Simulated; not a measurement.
# ClCuRe2, PBE: a self-consistent calculation at fixed positions

Program: an electronic-structure code (development build), plane waves with its own PAW datasets. The cell is a known structure type with other elements put in, at an estimated volume. It was generated, and needn't be a real material.

## Input

Lengths are in Å, energies in eV and positions fractional. Keys for the starting density, mixing and convergence are left out.

```yaml
crystal:
  lattice:
    - [3.610677, 0.0, 0.0]
    - [-1.805338, 3.126943, 0.0]
    - [0.0, -2.084625, 6.692498]
  atoms:
    - { symbol: Cl, position: [0.5, 0.0, 0.5] }
    - { symbol: Cu, position: [0.0, 0.0, 0.0] }
    - { symbol: Re, position: [0.119, 0.238, 0.357] }
    - { symbol: Re, position: [0.881, 0.762, 0.643] }
kpoints:
  mp_grid: { grid: [6, 6, 3], shift: [0.0, 0.5, 0.0] }
magnetization:
  spin_polarized: false
scf:
  occupations: { method: fermi_dirac }
  lower_state_search: "off"
hamiltonian:
  pseudopotentials: { kind: paw }
  xc: pbe
basis:
  ecutwfc: 420
```

## Result

- Free energy: -29432.5270 eV per cell, -7358.1317 eV per atom (its zero depends on the PAW datasets)
- Energy extrapolated to zero smearing: -29432.4854 eV per cell
- Valence electrons: 56
- k-points at the start of the run: 33
- Spin: not polarised

Electrons near each atom are the smooth valence density's integral over a sphere (radii in Å: Cl 1.28, Cu 1.40, Re 1.40). The spheres may overlap, only waves up to 11 Å⁻¹ are summed, and the values aren't ionic charges.

| Atom | Electrons |
|---|---|
| Cl 1 | 7.23 |
| Cu 2 | 18.51 |
| Re 3 | 13.96 |
| Re 4 | 13.96 |

Long-wave Fourier components of the smooth valence density, as its integral over the cell times exp(-iG·r), in electrons:

| h k l | d, Å | Re | Im |
|---|---|---|---|
| 0 0 1 | 6.692 | -4.35 | 0.00 |
| 0 0 2 | 3.346 | 15.2 | 0.00 |
| 0 1 -1 | 3.090 | 23.7 | 0.00 |
| 1 -1 0 | 3.090 | 23.7 | 0.00 |
| 1 0 0 | 3.090 | 23.7 | 0.00 |
| 0 1 0 | 2.986 | 19.0 | 0.00 |
| 1 -1 1 | 2.986 | 19.0 | 0.00 |
| 1 0 -1 | 2.986 | 19.0 | 0.00 |
| 0 1 -2 | 2.654 | 2.32 | 0.00 |
| 1 0 1 | 2.654 | 2.32 | 0.00 |
| 1 -1 -1 | 2.654 | 2.32 | 0.00 |
| 0 1 1 | 2.467 | 0.03 | 0.00 |
| 1 0 -2 | 2.467 | 0.04 | 0.00 |
| 1 -1 2 | 2.467 | 0.04 | 0.00 |

This state isn't known to be the ground state.
